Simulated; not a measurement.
# ThC, a composed functional: a self-consistent calculation at fixed positions

Program: an electronic-structure code (development build), plane waves with its own PAW datasets. The cell matches entry 2106136 of the Crystallography Open Database, at 1.002 times its volume per atom.

## Input

Lengths are in Å, energies in eV and positions fractional. Keys for the starting density, mixing and convergence are left out.

```yaml
crystal:
  lattice:
    - [0.0, 2.90451, 2.90451]
    - [2.90451, 0.0, 2.90451]
    - [2.90451, 2.90451, 0.0]
  atoms:
    - { symbol: Th, position: [0.0, 0.0, 0.0] }
    - { symbol: C, position: [0.5, 0.5, 0.5] }
kpoints:
  mp_grid: { grid: [5, 5, 5], shift: [0.0, 0.0, 0.0] }
magnetization:
  spin_polarized: false
scf:
  occupations: { method: gaussian, width: 0.1459 }
  lower_state_search: "off"
hamiltonian:
  pseudopotentials: { kind: paw }
  xc: { exchange: r2scan, correlation: pbesol }
basis:
  ecutwfc: 500
```

## Result

- Free energy: -13512.9723 eV per cell, -6756.4861 eV per atom (its zero depends on the PAW datasets)
- Energy extrapolated to zero smearing: -13512.9663 eV per cell
- Valence electrons: 16
- k-points at the start of the run: 10
- Spin: not polarised

Electrons near each atom are the smooth valence density's integral over a sphere (radii in Å: Th 1.40, C 1.06). The spheres may overlap, only waves up to 11 Å⁻¹ are summed, and the values aren't ionic charges.

| Atom | Electrons |
|---|---|
| Th 1 | 8.31 |
| C 2 | 3.45 |

Long-wave Fourier components of the smooth valence density, as its integral over the cell times exp(-iG·r), in electrons:

| h k l | d, Å | Re | Im |
|---|---|---|---|
| 0 0 1 | 3.354 | 1.83 | 0.00 |
| 0 1 0 | 3.354 | 1.83 | 0.00 |
| 1 0 0 | 3.354 | 1.83 | 0.00 |
| 1 1 1 | 3.354 | 1.83 | 0.00 |
| 0 1 1 | 2.905 | 5.89 | 0.00 |
| 1 0 1 | 2.905 | 5.89 | 0.00 |
| 1 1 0 | 2.905 | 5.89 | 0.00 |
| 0 1 -1 | 2.054 | 2.31 | 0.00 |
| 1 0 -1 | 2.054 | 2.31 | 0.00 |
| 1 1 2 | 2.054 | 2.31 | 0.00 |
| 1 -1 0 | 2.054 | 2.31 | 0.00 |
| 1 2 1 | 2.054 | 2.31 | 0.00 |
| 2 1 1 | 2.054 | 2.31 | 0.00 |
| 1 1 -1 | 1.752 | -0.22 | 0.00 |

This state isn't known to be the ground state.
